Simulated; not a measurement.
# Sr2MnO4, r2SCAN with spin-orbit coupling: a self-consistent calculation at fixed positions

Program: an electronic-structure code (development build), plane waves with its own PAW datasets. The cell is a known structure type with other elements put in, at an estimated volume. It was generated, and needn't be a real material.

## Input

Lengths are in Å, energies in eV and positions fractional. Keys for the starting density, mixing and convergence are left out.

```yaml
crystal:
  lattice:
    - [0.0, 3.917128, 0.0]
    - [3.917128, 0.0, 0.0]
    - [1.958564, 1.958564, -6.438685]
  atoms:
    - { symbol: Sr, position: [0.3525, 0.3525, 0.295] }
    - { symbol: Sr, position: [0.6475, 0.6475, 0.705] }
    - { symbol: Mn, position: [0.0, 0.0, 0.0], spin: 4.5, spin_axis: [0.27943, 0.27943, -0.91861] }
    - { symbol: O, position: [0.5, 0.0, 0.0] }
    - { symbol: O, position: [0.0, 0.5, 0.0] }
    - { symbol: O, position: [0.1624, 0.1624, 0.6752] }
    - { symbol: O, position: [0.8376, 0.8376, 0.3248] }
kpoints:
  mp_grid: { grid: [5, 5, 3], shift: [0.0, 0.0, 0.0] }
magnetization:
  noncollinear: true
  spin_orbit: true
scf:
  occupations: { method: fermi_dirac, width: 0.0362 }
hamiltonian:
  pseudopotentials: { kind: paw_fr }
  xc: r2scan
basis:
  ecutwfc: 500
```

## Result

- Free energy: -13286.9673 eV per cell, -1898.1382 eV per atom (its zero depends on the PAW datasets)
- Energy extrapolated to zero smearing: -13286.9651 eV per cell
- Valence electrons: 59
- k-points at the start of the run: 24
- Spin: spinor wavefunctions
- Total spin moment of the cell: about (0.9, 0.9, -2.8) μB

Electrons near each atom are the smooth valence density's integral over a sphere (radii in Å: Sr 1.40, Mn 1.40, O 0.95). The spheres may overlap, only waves up to 11 Å⁻¹ are summed, and the values aren't ionic charges. The spin moments are the program's own, under a smooth weight round each atom that overlaps its neighbours', so an atom can show some of a neighbour's spin and they needn't add up to the total.

| Atom | Electrons | Spin moment (x, y, z), μB |
|---|---|---|
| Sr 1 | 8.05 | 0.00, 0.00, 0.00 |
| Sr 2 | 8.05 | 0.00, 0.00, 0.00 |
| Mn 3 | 14.94 | 0.77, 0.77, -2.52 |
| O 4 | 5.71 | 0.09, 0.09, -0.29 |
| O 5 | 5.71 | 0.09, 0.09, -0.29 |
| O 6 | 5.61 | 0.01, 0.01, -0.04 |
| O 7 | 5.61 | 0.01, 0.01, -0.04 |

Long-wave Fourier components of the smooth valence density, as its integral over the cell times exp(-iG·r), in electrons:

| h k l | d, Å | Re | Im |
|---|---|---|---|
| 0 0 1 | 6.439 | 15.2 | 0.00 |
| 0 1 0 | 3.748 | 9.69 | 0.00 |
| 0 1 1 | 3.748 | 9.69 | 0.00 |
| 1 0 0 | 3.748 | 9.69 | 0.00 |
| 1 0 1 | 3.748 | 9.69 | 0.00 |
| 0 0 2 | 3.219 | 5.77 | 0.00 |
| 0 1 -1 | 2.893 | 9.34 | 0.00 |
| 1 0 -1 | 2.893 | 9.34 | 0.00 |
| 0 1 2 | 2.893 | 9.34 | 0.00 |
| 1 0 2 | 2.893 | 9.34 | 0.00 |
| 1 1 1 | 2.770 | 18.1 | 0.00 |
| 1 -1 0 | 2.770 | 18.1 | 0.00 |
| 1 1 0 | 2.544 | -4.63 | 0.00 |
| 1 1 2 | 2.544 | -4.63 | 0.00 |

This state isn't known to be the ground state.
